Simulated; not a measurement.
# MgCNi3Ca2F4, BLYP: a self-consistent calculation at fixed positions

Program: an electronic-structure code (development build), plane waves with its own PAW datasets. The cell is a stack of two films. It was generated, and needn't be a real material.

## Input

Lengths are in Å, energies in eV and positions fractional. Keys for the starting density, mixing and convergence are left out.

```yaml
crystal:
  lattice:
    - [3.840844, 0.02726, 0.083922]
    - [0.02726, 3.706284, -0.049335]
    - [0.222251, -0.130654, 10.21434]
  atoms:
    - { symbol: Mg, position: [0.655461, 0.367263, 0.282301] }
    - { symbol: C, position: [0.186346, 0.888521, 0.094017] }
    - { symbol: Ni, position: [0.69396, 0.867018, 0.087904] }
    - { symbol: Ni, position: [0.192887, 0.402633, 0.096057] }
    - { symbol: Ni, position: [0.172275, 0.888652, 0.26478] }
    - { symbol: Ca, position: [0.308296, 0.064367, 0.604972] }
    - { symbol: Ca, position: [0.790279, 0.567714, 0.871484] }
    - { symbol: F, position: [0.799365, 0.069181, 0.472748] }
    - { symbol: F, position: [0.279578, 0.571832, 0.74389] }
    - { symbol: F, position: [0.302802, 0.56846, 0.470091] }
    - { symbol: F, position: [0.814299, 0.080707, 0.737252] }
kpoints:
  mp_grid: { grid: [5, 5, 2], shift: [0.5, 0.0, 0.0] }
magnetization:
  spin_polarized: false
scf:
  occupations: { method: gaussian, width: 0.0475 }
  lower_state_search: "off"
hamiltonian:
  pseudopotentials: { kind: paw }
  xc: blyp
basis:
  ecutwfc: 420
```

## Result

- Free energy: -26622.1534 eV per cell, -2420.1958 eV per atom (its zero depends on the PAW datasets)
- Energy extrapolated to zero smearing: -26622.1487 eV per cell
- Valence electrons: 116
- k-points at the start of the run: 26
- Spin: not polarised

Electrons near each atom are the smooth valence density's integral over a sphere (radii in Å: Mg 1.40, C 1.06, Ni 1.38, Ca 1.40, F 0.96). The spheres may overlap, only waves up to 11 Å⁻¹ are summed, and the values aren't ionic charges.

| Atom | Electrons |
|---|---|
| Mg 1 | 9.02 |
| C 2 | 4.24 |
| Ni 3 | 18.18 |
| Ni 4 | 18.35 |
| Ni 5 | 18.03 |
| Ca 6 | 8.58 |
| Ca 7 | 8.63 |
| F 8 | 6.70 |
| F 9 | 6.75 |
| F 10 | 6.71 |
| F 11 | 6.75 |

Long-wave Fourier components of the smooth valence density, as its integral over the cell times exp(-iG·r), in electrons:

| h k l | d, Å | Re | Im |
|---|---|---|---|
| 0 0 1 | 10.204 | 13.6 | -24.3 |
| 0 0 2 | 5.102 | -8.44 | -23.2 |
| 1 0 0 | 3.838 | 4.32 | -9.50 |
| 0 1 0 | 3.705 | 5.99 | 7.95 |
| 1 0 1 | 3.645 | -5.26 | 4.59 |
| 1 0 -1 | 3.541 | 13.1 | 9.43 |
| 0 1 -1 | 3.513 | -14.3 | 14.3 |
| 0 1 1 | 3.453 | -2.88 | 1.70 |
| 0 0 3 | 3.401 | -7.31 | -18.6 |
| 1 0 2 | 3.134 | -17.7 | 7.49 |
| 0 1 -2 | 3.037 | -2.12 | 8.33 |
| 1 0 -2 | 3.004 | 8.18 | 4.36 |
| 0 1 2 | 2.961 | -4.52 | -11.8 |
| 1 1 0 | 2.686 | 5.30 | 12.6 |

This state isn't known to be the ground state.
